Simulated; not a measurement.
# Ba2Na2O6B2, a composed functional: a self-consistent calculation at fixed positions

Program: an electronic-structure code (development build), plane waves with its own PAW datasets. The cell is a slab in vacuum. It was generated, and needn't be a real material.

## Input

Lengths are in Å, energies in eV and positions fractional. Keys for the starting density, mixing and convergence are left out.

```yaml
crystal:
  lattice:
    - [5.645956, 0.0, 0.0]
    - [-0.963774, -6.230822, 0.0]
    - [0.0, 0.0, 20.80503512]
  atoms:
    - { symbol: Ba, position: [0.240589, 0.266518, 0.42157466] }
    - { symbol: Ba, position: [0.260745, 0.788377, 0.57838179] }
    - { symbol: Na, position: [0.777934, 0.047284, 0.50175984] }
    - { symbol: Na, position: [0.769548, 0.537439, 0.50453481] }
    - { symbol: O, position: [0.063596, 0.838507, 0.45401604] }
    - { symbol: O, position: [0.454075, 0.222614, 0.54892113] }
    - { symbol: O, position: [0.474971, 0.743677, 0.45926305] }
    - { symbol: O, position: [0.761639, 0.297504, 0.40855495] }
    - { symbol: O, position: [0.064078, 0.337518, 0.54426231] }
    - { symbol: O, position: [0.758489, 0.758438, 0.59144505] }
    - { symbol: B, position: [0.252807, 0.757345, 0.41963023] }
    - { symbol: B, position: [0.284537, 0.319863, 0.58103938] }
kpoints:
  mp_grid: { grid: [3, 3, 1], shift: [0.5, 0.0, 0.0] }
magnetization:
  spin_polarized: false
scf:
  occupations: { method: gaussian, width: 0.2323 }
  lower_state_search: "off"
hamiltonian:
  pseudopotentials: { kind: paw }
  xc: { exchange: r2scan, correlation: pbe }
efield:
  axis: 3
  dipole_correction: true
basis:
  ecutwfc: 500
```

## Result

- Free energy: -18631.2551 eV per cell, -1552.6046 eV per atom (its zero depends on the PAW datasets)
- Energy extrapolated to zero smearing: -18631.1500 eV per cell
- Valence electrons: 80
- k-points at the start of the run: 5
- Spin: not polarised

Electrons near each atom are the smooth valence density's integral over a sphere (radii in Å: Ba 1.40, Na 1.40, O 0.95, B 1.15). The spheres may overlap, only waves up to 11 Å⁻¹ are summed, and the values aren't ionic charges.

| Atom | Electrons |
|---|---|
| Ba 1 | 7.32 |
| Ba 2 | 7.33 |
| Na 3 | 8.30 |
| Na 4 | 8.37 |
| O 5 | 5.74 |
| O 6 | 5.78 |
| O 7 | 5.66 |
| O 8 | 5.46 |
| O 9 | 5.71 |
| O 10 | 5.47 |
| B 11 | 3.46 |
| B 12 | 3.78 |

Long-wave Fourier components of the smooth valence density, as its integral over the cell times exp(-iG·r), in electrons:

| h k l | d, Å | Re | Im |
|---|---|---|---|
| 0 0 1 | 20.805 | -73.1 | 0.59 |
| 0 0 2 | 10.402 | 55.0 | -1.09 |
| 0 0 3 | 6.935 | -31.8 | 1.45 |
| 0 1 0 | 6.231 | -0.77 | -0.05 |
| 0 1 1 | 5.969 | -4.34 | 0.32 |
| 0 1 -1 | 5.969 | 5.46 | -0.22 |
| 1 0 0 | 5.580 | 1.96 | 3.06 |
| 1 0 1 | 5.389 | -2.01 | -4.53 |
| 1 0 -1 | 5.389 | -1.83 | -2.71 |
| 0 1 2 | 5.345 | 6.70 | -0.11 |
| 0 1 -2 | 5.345 | -6.75 | 0.07 |
| 0 0 4 | 5.201 | 10.5 | -1.62 |
| 1 0 2 | 4.917 | 2.01 | 6.65 |
| 1 0 -2 | 4.917 | 1.62 | 3.64 |

This state isn't known to be the ground state.
